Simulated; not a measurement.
# O6La2Ni2, r2SCAN: a self-consistent calculation at fixed positions

Program: an electronic-structure code (development build), plane waves with its own PAW datasets. The cell is a known structure type with other elements put in, at an estimated volume. It was generated, and needn't be a real material.

## Input

Lengths are in Å, energies in eV and positions fractional. Keys for the starting density, mixing and convergence are left out.

```yaml
crystal:
  lattice:
    - [3.87147639, 3.87147639, 0.0]
    - [3.87147639, -3.87147639, 0.0]
    - [0.0, 0.0, 3.87147639]
  atoms:
    - { symbol: O, position: [0.0, 0.5, 0.0] }
    - { symbol: O, position: [0.5, 0.0, 0.0] }
    - { symbol: O, position: [0.25, 0.75, 0.5] }
    - { symbol: O, position: [0.75, 0.25, 0.5] }
    - { symbol: O, position: [0.25, 0.25, 0.5] }
    - { symbol: O, position: [0.75, 0.75, 0.5] }
    - { symbol: La, position: [0.0, 0.0, 0.0] }
    - { symbol: La, position: [0.5, 0.5, 0.0] }
    - { symbol: Ni, position: [0.0, 0.5, 0.5], spin: 2.0 }
    - { symbol: Ni, position: [0.5, 0.0, 0.5], spin: 2.0 }
kpoints:
  mp_grid: { grid: [4, 4, 5], shift: [0.5, 0.5, 0.5] }
magnetization:
  spin_polarized: true
scf:
  occupations: { method: fermi_dirac, width: 0.1292 }
hamiltonian:
  pseudopotentials: { kind: paw }
  xc: r2scan
basis:
  ecutwfc: 500
```

## Result

- Free energy: -27640.4390 eV per cell, -2764.0439 eV per atom (its zero depends on the PAW datasets)
- Energy extrapolated to zero smearing: -27640.4137 eV per cell
- Valence electrons: 94
- k-points at the start of the run: 9
- Spin: collinear
- Total spin moment of the cell: about 2.0 μB

Electrons near each atom are the smooth valence density's integral over a sphere (radii in Å: O 0.95, La 1.40, Ni 1.38). The spheres may overlap, only waves up to 11 Å⁻¹ are summed, and the values aren't ionic charges. The spin moments are the program's own, from other spheres that don't overlap.

| Atom | Electrons | Spin moment, μB |
|---|---|---|
| O 1 | 5.71 | -0.02 |
| O 2 | 5.71 | -0.02 |
| O 3 | 5.71 | -0.02 |
| O 4 | 5.71 | -0.02 |
| O 5 | 5.71 | -0.02 |
| O 6 | 5.71 | -0.02 |
| La 7 | 7.98 | 0.00 |
| La 8 | 7.98 | 0.00 |
| Ni 9 | 18.49 | 1.02 |
| Ni 10 | 18.49 | 1.02 |

Long-wave Fourier components of the smooth valence density, as its integral over the cell times exp(-iG·r), in electrons:

| h k l | d, Å | Re | Im |
|---|---|---|---|
| 1 -1 0 | 3.872 | -28.5 | 0.00 |
| 0 0 1 | 3.872 | -28.5 | 0.00 |
| 1 1 0 | 3.872 | -28.5 | 0.00 |
| 0 2 0 | 2.737 | 23.8 | 0.00 |
| 1 1 1 | 2.737 | 23.8 | 0.00 |
| 1 1 -1 | 2.737 | 23.8 | 0.00 |
| 1 -1 1 | 2.737 | 23.8 | 0.00 |
| 1 -1 -1 | 2.737 | 23.8 | 0.00 |
| 2 0 0 | 2.737 | 23.8 | 0.00 |
| 0 2 1 | 2.235 | 2.43 | 0.00 |
| 0 2 -1 | 2.235 | 2.43 | 0.00 |
| 2 0 1 | 2.235 | 2.43 | 0.00 |
| 2 0 -1 | 2.235 | 2.43 | 0.00 |
| 2 -2 0 | 1.936 | 40.0 | 0.00 |

This state isn't known to be the ground state.
